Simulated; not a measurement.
# Ag10Eu2, PBE: a self-consistent calculation at fixed positions

Program: an electronic-structure code (development build), plane waves with its own PAW datasets. The cell is strained, with displaced atoms. It was generated, and needn't be a real material.

## Input

Lengths are in Å, energies in eV and positions fractional. Keys for the starting density, mixing and convergence are left out.

```yaml
crystal:
  lattice:
    - [5.598947, -0.155326, -0.032091]
    - [-2.93399, 5.111463, -0.019029]
    - [-0.053033, -0.066931, 9.428961]
  atoms:
    - { symbol: Ag, position: [0.326262, 0.664089, 0.01178] }
    - { symbol: Ag, position: [0.32806, 0.698198, 0.509913] }
    - { symbol: Ag, position: [0.693812, 0.3415, 0.008712] }
    - { symbol: Ag, position: [0.645244, 0.320446, 0.504064] }
    - { symbol: Ag, position: [0.493686, 0.994614, 0.245085] }
    - { symbol: Ag, position: [0.479743, 0.964665, 0.753601] }
    - { symbol: Ag, position: [0.49025, 0.501418, 0.251628] }
    - { symbol: Ag, position: [0.497565, 0.493461, 0.75532] }
    - { symbol: Ag, position: [0.999126, 0.480924, 0.262238] }
    - { symbol: Ag, position: [0.037769, 0.522761, 0.757821] }
    - { symbol: Eu, position: [0.998479, 0.017215, 0.005792] }
    - { symbol: Eu, position: [0.03924, 0.023227, 0.490076] }
kpoints:
  mp_grid: { grid: [4, 4, 2], shift: [0.0, 0.0, 0.0] }
magnetization:
  spin_polarized: false
scf:
  occupations: { method: fermi_dirac }
  lower_state_search: "off"
hamiltonian:
  pseudopotentials: { kind: paw }
  xc: pbe
basis:
  ecutwfc: 420
```

## Result

- Free energy: -93426.1318 eV per cell, -7785.5110 eV per atom (its zero depends on the PAW datasets)
- Energy extrapolated to zero smearing: -93425.1245 eV per cell
- Valence electrons: 224
- k-points at the start of the run: 20
- Spin: not polarised

Electrons near each atom are the smooth valence density's integral over a sphere (radii in Å: Ag 1.40, Eu 1.40). The spheres may overlap, only waves up to 11 Å⁻¹ are summed, and the values aren't ionic charges.

| Atom | Electrons |
|---|---|
| Ag 1 | 18.12 |
| Ag 2 | 18.11 |
| Ag 3 | 18.06 |
| Ag 4 | 18.06 |
| Ag 5 | 18.08 |
| Ag 6 | 18.14 |
| Ag 7 | 18.07 |
| Ag 8 | 18.05 |
| Ag 9 | 18.12 |
| Ag 10 | 18.16 |
| Eu 11 | 14.64 |
| Eu 12 | 14.66 |

Long-wave Fourier components of the smooth valence density, as its integral over the cell times exp(-iG·r), in electrons:

| h k l | d, Å | Re | Im |
|---|---|---|---|
| 0 0 1 | 9.428 | 0.87 | -2.28 |
| 0 1 0 | 5.028 | -35.6 | 1.59 |
| 1 -1 0 | 5.005 | -42.6 | 3.94 |
| 1 0 0 | 4.778 | -37.0 | -11.3 |
| 0 0 2 | 4.714 | -6.10 | -1.09 |
| 0 1 -1 | 4.463 | 2.83 | 1.40 |
| 1 -1 -1 | 4.427 | 0.00 | 6.98 |
| 1 -1 1 | 4.414 | 0.36 | 5.10 |
| 0 1 1 | 4.410 | -10.5 | -0.59 |
| 1 0 -1 | 4.292 | -1.44 | 6.49 |
| 1 0 1 | 4.233 | 7.46 | 3.67 |
| 0 1 -2 | 3.464 | 22.5 | -3.77 |
| 1 -1 -2 | 3.437 | 16.5 | -8.19 |
| 1 -1 2 | 3.426 | 18.3 | -4.19 |

This state isn't known to be the ground state.
